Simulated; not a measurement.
# Er2Pt6, PBE: a self-consistent calculation at fixed positions

Program: an electronic-structure code (development build), plane waves with its own PAW datasets. The cell matches entry 1524324 of the Crystallography Open Database, at 0.972 times its volume per atom.

## Input

Lengths are in Å, energies in eV and positions fractional. Keys for the starting density, mixing and convergence are left out.

```yaml
crystal:
  lattice:
    - [4.01398214, 4.01398214, 0.0]
    - [0.0, 4.01398214, 4.01398214]
    - [4.01398214, 0.0, 4.01398214]
  atoms:
    - { symbol: Er, position: [0.0, 0.0, 0.0] }
    - { symbol: Er, position: [0.5, 0.5, 0.5] }
    - { symbol: Pt, position: [0.0, 0.5, 0.0] }
    - { symbol: Pt, position: [0.5, 0.0, 0.5] }
    - { symbol: Pt, position: [0.0, 0.0, 0.5] }
    - { symbol: Pt, position: [0.5, 0.5, 0.0] }
    - { symbol: Pt, position: [0.0, 0.5, 0.5] }
    - { symbol: Pt, position: [0.5, 0.0, 0.0] }
kpoints:
  mp_grid: { grid: [4, 4, 4], shift: [0.0, 0.0, 0.0] }
magnetization:
  spin_polarized: true
scf:
  occupations: { method: fermi_dirac, width: 0.045 }
hamiltonian:
  pseudopotentials: { kind: paw }
  xc: pbe
basis:
  ecutwfc: 420
```

## Result

- Free energy: -99319.3364 eV per cell, -12414.9171 eV per atom (its zero depends on the PAW datasets)
- Energy extrapolated to zero smearing: -99319.3097 eV per cell
- Valence electrons: 152
- k-points at the start of the run: 36 (the crystal's symmetry wasn't imposed)
- Spin: collinear
- Total spin moment of the cell: about 6.1 μB

Electrons near each atom are the smooth valence density's integral over a sphere (radii in Å: Er 1.40, Pt 1.40). The spheres may overlap, only waves up to 11 Å⁻¹ are summed, and the values aren't ionic charges. The spin moments are the program's own, from other spheres that don't overlap.

| Atom | Electrons | Spin moment, μB |
|---|---|---|
| Er 1 | 20.28 | 2.83 |
| Er 2 | 20.28 | 2.83 |
| Pt 3 | 17.11 | 0.06 |
| Pt 4 | 17.11 | 0.06 |
| Pt 5 | 17.11 | 0.06 |
| Pt 6 | 17.11 | 0.06 |
| Pt 7 | 17.11 | 0.06 |
| Pt 8 | 17.11 | 0.06 |

Long-wave Fourier components of the smooth valence density, as its integral over the cell times exp(-iG·r), in electrons:

| h k l | d, Å | Re | Im |
|---|---|---|---|
| 0 1 1 | 4.014 | 7.09 | 0.00 |
| 1 0 1 | 4.014 | 7.09 | 0.00 |
| 1 1 0 | 4.014 | 7.09 | 0.00 |
| 0 1 -1 | 2.838 | 7.22 | 0.00 |
| 1 0 -1 | 2.838 | 7.22 | 0.00 |
| 1 1 2 | 2.838 | 7.22 | 0.00 |
| 1 2 1 | 2.838 | 7.22 | 0.00 |
| 1 -1 0 | 2.838 | 7.22 | 0.00 |
| 2 1 1 | 2.838 | 7.22 | 0.00 |
| 0 0 2 | 2.317 | 71.6 | 0.00 |
| 0 2 0 | 2.317 | 71.6 | 0.00 |
| 2 0 0 | 2.317 | 71.6 | 0.00 |
| 2 2 2 | 2.317 | 71.6 | 0.00 |
| 0 2 2 | 2.007 | 58.7 | 0.00 |

This state isn't known to be the ground state. An open f shell has many self-consistent states, and a run often ends in a higher one.
